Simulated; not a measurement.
# TiTe, PBE +U: a self-consistent calculation at fixed positions

Program: an electronic-structure code (development build), plane waves with its own PAW datasets. The cell is a known structure type with other elements put in, at an estimated volume. It was generated, and needn't be a real material.

## Input

Lengths are in Å, energies in eV and positions fractional. Keys for the starting density, mixing and convergence are left out.

```yaml
crystal:
  lattice:
    - [0.0, 2.97127887, 2.97127887]
    - [2.97127887, 0.0, 2.97127887]
    - [2.97127887, 2.97127887, 0.0]
  atoms:
    - { symbol: Ti, position: [0.0, 0.0, 0.0], spin: 2.0 }
    - { symbol: Te, position: [0.5, 0.5, 0.5] }
kpoints:
  mp_grid: { grid: [5, 5, 5], shift: [0.0, 0.0, 0.0] }
magnetization:
  spin_polarized: true
scf:
  occupations: { method: fermi_dirac }
hamiltonian:
  pseudopotentials: { kind: paw }
  xc: pbe
  hubbard:
    projectors: all-electron-ortho-atomic
    sites: [{ species: Ti, l: d, u_eff: 1.84 }]
basis:
  ecutwfc: 420
```

## Result

- Free energy: -9479.2352 eV per cell, -4739.6176 eV per atom (its zero depends on the PAW datasets)
- Energy extrapolated to zero smearing: -9479.2336 eV per cell
- Valence electrons: 28
- k-points at the start of the run: 63 (the crystal's symmetry wasn't imposed)
- Spin: collinear
- Total spin moment of the cell: about 2.0 μB

Electrons near each atom are the smooth valence density's integral over a sphere (radii in Å: Ti 1.40, Te 1.40). The spheres may overlap, only waves up to 11 Å⁻¹ are summed, and the values aren't ionic charges. The spin moments are the program's own, from other spheres that don't overlap.

| Atom | Electrons | Spin moment, μB |
|---|---|---|
| Ti 1 | 10.59 | 1.70 |
| Te 2 | 14.26 | -0.03 |

Eigenvalues of the Hubbard occupation matrices (spin up; spin down):

- Ti 1 3d: 0.07 0.19 0.19 0.96 0.96; 0.03 0.03 0.04 0.14 0.14

Long-wave Fourier components of the smooth valence density, as its integral over the cell times exp(-iG·r), in electrons:

| h k l | d, Å | Re | Im |
|---|---|---|---|
| 0 0 1 | 3.431 | -2.50 | 0.00 |
| 0 1 0 | 3.431 | -2.46 | 0.00 |
| 1 0 0 | 3.431 | -2.50 | 0.00 |
| 1 1 1 | 3.431 | -2.50 | 0.00 |
| 0 1 1 | 2.971 | 16.6 | 0.00 |
| 1 0 1 | 2.971 | 16.6 | 0.00 |
| 1 1 0 | 2.971 | 16.6 | 0.00 |
| 0 1 -1 | 2.101 | 11.7 | 0.00 |
| 1 0 -1 | 2.101 | 11.5 | 0.00 |
| 1 1 2 | 2.101 | 11.5 | 0.00 |
| 1 2 1 | 2.101 | 11.7 | 0.00 |
| 1 -1 0 | 2.101 | 11.7 | 0.00 |
| 2 1 1 | 2.101 | 11.5 | 0.00 |
| 0 1 2 | 1.792 | -0.94 | 0.00 |

This state isn't known to be the ground state.
